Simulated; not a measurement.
# KSe, HSE06: a self-consistent calculation at fixed positions

Program: an electronic-structure code (development build), plane waves with its own PAW datasets. The cell is a known structure type with other elements put in, at an estimated volume. It was generated, and needn't be a real material.

## Input

Lengths are in Å, energies in eV and positions fractional. Keys for the starting density, mixing and convergence are left out.

```yaml
crystal:
  lattice:
    - [0.0, 3.02718, 3.02718]
    - [3.02718, 0.0, 3.02718]
    - [3.02718, 3.02718, 0.0]
  atoms:
    - { symbol: K, position: [0.0, 0.0, 0.0] }
    - { symbol: Se, position: [0.5, 0.5, 0.5] }
kpoints:
  mp_grid: { grid: [3, 3, 3], shift: [0, 0, 0] }
magnetization:
  spin_polarized: false
scf:
  occupations: { method: fermi_dirac }
hamiltonian:
  pseudopotentials: { kind: paw }
  xc: hse06
basis:
  ecutwfc: 420
```

## Result

The hybrid ran on the mesh above. Its free energy and density were then corrected to a 5×5×5 mesh, by adding the change that a PBE run showed between the two meshes.

- Free energy: -7009.4236 eV per cell, -3504.7118 eV per atom (its zero depends on the PAW datasets)
- Valence electrons: 25
- k-points at the start of the run: 4
- Spin: not polarised

Electrons near each atom are the smooth valence density's integral over a sphere (radii in Å: K 1.40, Se 1.40). The spheres may overlap, only waves up to 11 Å⁻¹ are summed, and the values aren't ionic charges.

| Atom | Electrons |
|---|---|
| K 1 | 7.95 |
| Se 2 | 14.86 |

Long-wave Fourier components of the smooth valence density, as its integral over the cell times exp(-iG·r), in electrons:

| h k l | d, Å | Re | Im |
|---|---|---|---|
| 0 0 1 | 3.495 | -6.19 | 0.00 |
| 0 1 0 | 3.495 | -6.19 | 0.00 |
| 1 0 0 | 3.495 | -6.19 | 0.00 |
| 1 1 1 | 3.495 | -6.19 | 0.00 |
| 0 1 1 | 3.027 | 16.0 | 0.00 |
| 1 0 1 | 3.027 | 16.0 | 0.00 |
| 1 1 0 | 3.027 | 16.0 | 0.00 |
| 1 2 1 | 2.140 | 11.6 | 0.00 |
| 2 1 1 | 2.140 | 11.6 | 0.00 |
| 0 1 -1 | 2.140 | 11.6 | 0.00 |
| 1 0 -1 | 2.140 | 11.6 | 0.00 |
| 1 1 2 | 2.140 | 11.6 | 0.00 |
| 1 -1 0 | 2.140 | 11.6 | 0.00 |
| 0 1 2 | 1.825 | -4.61 | 0.00 |

This state isn't known to be the ground state.
